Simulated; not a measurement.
# Tm2Sn2, PBE +U with spin-orbit coupling: a self-consistent calculation at fixed positions

Program: an electronic-structure code (development build), plane waves with its own PAW datasets. The cell is a known structure type with other elements put in, at an estimated volume. It was generated, and needn't be a real material.

## Input

Lengths are in Å, energies in eV and positions fractional. Keys for the starting density, mixing and convergence are left out.

```yaml
crystal:
  lattice:
    - [3.08784397, 6.17568794, 3.08784397]
    - [3.08784397, 0.0, 3.08784397]
    - [-3.08784397, 0.0, 3.08784397]
  atoms:
    - { symbol: Tm, position: [0.0, 0.0, 0.0], spin: 2, spin_axis: [0.96653, 0.20433, 0.15517] }
    - { symbol: Tm, position: [0.5, 0.0, 0.5], spin: 2, spin_axis: [0.96653, 0.20433, 0.15517] }
    - { symbol: Sn, position: [0.0, 0.5, 0.5] }
    - { symbol: Sn, position: [0.5, 0.5, 0.0] }
kpoints:
  mp_grid: { grid: [3, 5, 4], shift: [0.0, 0.5, 0.5] }
magnetization:
  noncollinear: true
  spin_orbit: true
scf:
  occupations: { method: fermi_dirac, width: 0.0221 }
hamiltonian:
  pseudopotentials: { kind: paw_fr }
  xc: pbe
  hubbard:
    projectors: all-electron-ortho-atomic
    sites: [{ species: Tm, l: f, u_eff: 6.79 }]
basis:
  ecutwfc: 420
```

## Result

- Free energy: -37905.8224 eV per cell, -9476.4556 eV per atom (its zero depends on the PAW datasets)
- Energy extrapolated to zero smearing: -37905.8177 eV per cell
- Valence electrons: 74
- k-points at the start of the run: 30
- Spin: spinor wavefunctions
- Total spin moment of the cell: about (0.7, -0.5, -0.2) μB

Electrons near each atom are the smooth valence density's integral over a sphere (radii in Å: Tm 1.40, Sn 1.40). The spheres may overlap, only waves up to 11 Å⁻¹ are summed, and the values aren't ionic charges. The spin moments are the program's own, under a smooth weight round each atom that overlaps its neighbours', so an atom can show some of a neighbour's spin and they needn't add up to the total.

| Atom | Electrons | Spin moment (x, y, z), μB |
|---|---|---|
| Tm 1 | 21.01 | 0.00, 0.02, 0.04 |
| Tm 2 | 21.01 | 0.00, 0.02, 0.04 |
| Sn 3 | 12.35 | 0.10, -0.08, -0.03 |
| Sn 4 | 12.35 | 0.10, -0.08, -0.03 |

Eigenvalues of the Hubbard occupation matrices (spin and orbital together):

- Tm 1 4f: 0.00 0.98 0.98 0.98 0.99 0.99 0.99 1.00 1.00 1.00 1.00 1.00 1.00 1.00
- Tm 2 4f: 0.00 0.98 0.98 0.98 0.99 0.99 0.99 1.00 1.00 1.00 1.00 1.00 1.00 1.00

Long-wave Fourier components of the smooth valence density, as its integral over the cell times exp(-iG·r), in electrons:

| h k l | d, Å | Re | Im |
|---|---|---|---|
| 0 1 0 | 3.566 | 15.9 | 0.00 |
| 1 0 1 | 3.566 | 15.9 | 0.00 |
| 1 0 -1 | 3.566 | 15.9 | 0.00 |
| 2 1 0 | 3.566 | 15.9 | 0.00 |
| 1 1 1 | 3.088 | 48.8 | 0.00 |
| 1 1 -1 | 3.088 | 48.8 | 0.00 |
| 2 0 0 | 3.088 | 48.8 | 0.00 |
| 0 0 2 | 2.183 | 37.1 | 0.00 |
| 1 -1 1 | 2.183 | 37.2 | 0.00 |
| 1 -1 -1 | 2.183 | 37.2 | 0.00 |
| 3 1 1 | 2.183 | 37.1 | 0.00 |
| 2 2 0 | 2.183 | 37.1 | 0.00 |
| 3 1 -1 | 2.183 | 37.1 | 0.00 |
| 0 1 2 | 1.862 | 12.5 | 0.00 |

This state isn't known to be the ground state. An open f shell has many self-consistent states, and a run often ends in a higher one.
